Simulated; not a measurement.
# OC2BH7, PBE: a self-consistent calculation at fixed positions

Program: an electronic-structure code (development build), plane waves with its own PAW datasets. The system is an isolated atom, molecule or cluster in a periodic box.

## Input

Lengths are in Å, energies in eV and positions fractional. Keys for the starting density, mixing and convergence are left out.

```yaml
crystal:
  lattice:
    - [11.911429, 0.0, 0.0]
    - [0.0, 12.370064, 0.0]
    - [0.0, 0.0, 11.780556]
  atoms:
    - { symbol: O, position: [0.643165932, 0.540421446, 0.585231668] }
    - { symbol: C, position: [0.56466543, 0.596451783, 0.509484072] }
    - { symbol: C, position: [0.519069546, 0.516109664, 0.426499802] }
    - { symbol: B, position: [0.433494831, 0.435048729, 0.490082932] }
    - { symbol: H, position: [0.593571541, 0.50142893, 0.639201782] }
    - { symbol: H, position: [0.501530301, 0.6328274, 0.558930953] }
    - { symbol: H, position: [0.613254977, 0.656395999, 0.462666095] }
    - { symbol: H, position: [0.473951542, 0.557181102, 0.360798218] }
    - { symbol: H, position: [0.584436285, 0.467679737, 0.390052292] }
    - { symbol: H, position: [0.356834068, 0.471781134, 0.541044732] }
    - { symbol: H, position: [0.446057795, 0.343604001, 0.489052163] }
kpoints:
  mp_grid: { grid: [1, 1, 1], shift: [0.0, 0.0, 0.0] }
magnetization:
  spin_polarized: false
scf:
  occupations: { method: gaussian, width: 0.0276 }
  lower_state_search: "off"
hamiltonian:
  pseudopotentials: { kind: paw }
  xc: pbe
basis:
  ecutwfc: 420
```

## Result

- Free energy: -1335.5539 eV per cell, -121.4140 eV per atom (its zero depends on the PAW datasets)
- Energy extrapolated to zero smearing: -1335.5539 eV per cell
- Valence electrons: 24
- k-points at the start of the run: 1
- Spin: not polarised

Electrons near each atom are the smooth valence density's integral over a sphere (radii in Å: O 0.95, C 1.06, B 1.15, H 0.66). The spheres may overlap, only waves up to 11 Å⁻¹ are summed, and the values aren't ionic charges.

| Atom | Electrons |
|---|---|
| O 1 | 5.89 |
| C 2 | 4.76 |
| C 3 | 4.69 |
| B 4 | 3.30 |
| H 5 | 1.00 |
| H 6 | 0.94 |
| H 7 | 0.89 |
| H 8 | 0.89 |
| H 9 | 0.90 |
| H 10 | 0.81 |
| H 11 | 0.84 |

Long-wave Fourier components of the smooth valence density, as its integral over the cell times exp(-iG·r), in electrons:

| h k l | d, Å | Re | Im |
|---|---|---|---|
| 0 1 0 | 12.370 | -20.9 | 3.63 |
| 1 0 0 | 11.911 | -19.3 | 5.96 |
| 0 0 1 | 11.781 | -21.0 | 1.07 |
| 1 1 0 | 8.580 | 13.4 | -8.23 |
| 1 -1 0 | 8.580 | 20.0 | -2.57 |
| 0 1 1 | 8.531 | 17.4 | -4.13 |
| 0 1 -1 | 8.531 | 18.9 | -2.14 |
| 1 0 1 | 8.376 | 14.8 | -4.70 |
| 1 0 -1 | 8.376 | 19.2 | -5.10 |
| 1 1 1 | 6.936 | -8.96 | 6.01 |
| 1 1 -1 | 6.936 | -14.1 | 7.72 |
| 1 -1 1 | 6.936 | -16.0 | 2.38 |
| 1 -1 -1 | 6.936 | -19.2 | 1.53 |
| 0 2 0 | 6.185 | 13.7 | -5.78 |

This state isn't known to be the ground state.
